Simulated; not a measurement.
# Cd2H4O4, a composed functional: a self-consistent calculation at fixed positions

Program: an electronic-structure code (development build), plane waves with its own PAW datasets. The cell is a slab in vacuum. It was generated, and needn't be a real material.

## Input

Lengths are in Å, energies in eV and positions fractional. Keys for the starting density, mixing and convergence are left out.

```yaml
crystal:
  lattice:
    - [6.27964, 0.0, 0.0]
    - [2.942729, 5.055959, 0.0]
    - [0.0, 0.0, 19.33319434]
  atoms:
    - { symbol: Cd, position: [0.81771, 0.099402, 0.50382743] }
    - { symbol: Cd, position: [0.343001, 0.811617, 0.44603627] }
    - { symbol: H, position: [0.359955, 0.341173, 0.44338978] }
    - { symbol: H, position: [0.790172, 0.611876, 0.50999838] }
    - { symbol: H, position: [0.061189, 0.457839, 0.45145109] }
    - { symbol: O, position: [0.184927, 0.004751, 0.56034167] }
    - { symbol: O, position: [0.476816, 0.13883, 0.43965833] }
    - { symbol: O, position: [0.71277, 0.529317, 0.52115518] }
    - { symbol: H, position: [0.127776, 0.595057, 0.52302132] }
    - { symbol: O, position: [0.049596, 0.653266, 0.4622874] }
kpoints:
  mp_grid: { grid: [4, 4, 1], shift: [0.5, 0.5, 0.0] }
magnetization:
  spin_polarized: false
scf:
  occupations: { method: fermi_dirac }
  lower_state_search: "off"
hamiltonian:
  pseudopotentials: { kind: paw }
  xc:
    exchange: { pbe: { weight: 1.0, kappa: 0.658, mu: 0.1248 } }
    correlation: lyp
efield:
  axis: 3
  dipole_correction: true
  amplitude: -0.241
basis:
  ecutwfc: 420
```

## Result

- Free energy: -18638.2071 eV per cell, -1863.8207 eV per atom (its zero depends on the PAW datasets)
- Energy extrapolated to zero smearing: -18638.1653 eV per cell
- Valence electrons: 68
- k-points at the start of the run: 8
- Spin: not polarised

Electrons near each atom are the smooth valence density's integral over a sphere (radii in Å: Cd 1.40, H 0.66, O 0.95). The spheres may overlap, only waves up to 11 Å⁻¹ are summed, and the values aren't ionic charges.

| Atom | Electrons |
|---|---|
| Cd 1 | 18.54 |
| Cd 2 | 18.47 |
| H 3 | 0.91 |
| H 4 | 1.37 |
| H 5 | 0.71 |
| O 6 | 5.29 |
| O 7 | 5.64 |
| O 8 | 5.81 |
| H 9 | 0.55 |
| O 10 | 5.66 |

Long-wave Fourier components of the smooth valence density, as its integral over the cell times exp(-iG·r), in electrons:

| h k l | d, Å | Re | Im |
|---|---|---|---|
| 0 0 1 | 19.333 | -64.9 | -6.97 |
| 0 0 2 | 9.667 | 56.4 | 12.7 |
| 0 0 3 | 6.444 | -44.1 | -16.2 |
| 1 0 0 | 5.427 | -0.98 | -1.51 |
| 1 1 0 | 5.241 | 19.3 | -6.49 |
| 1 0 1 | 5.225 | -4.49 | 5.08 |
| 1 0 -1 | 5.225 | 5.15 | -4.64 |
| 1 1 1 | 5.059 | -18.1 | 5.88 |
| 1 1 -1 | 5.059 | -19.6 | 5.52 |
| 0 1 0 | 5.056 | 18.5 | 6.86 |
| 0 1 1 | 4.891 | -13.2 | -7.03 |
| 0 1 -1 | 4.891 | -21.9 | -5.28 |
| 0 0 4 | 4.833 | 30.3 | 17.2 |
| 1 0 2 | 4.732 | 10.5 | -5.40 |

This state isn't known to be the ground state.
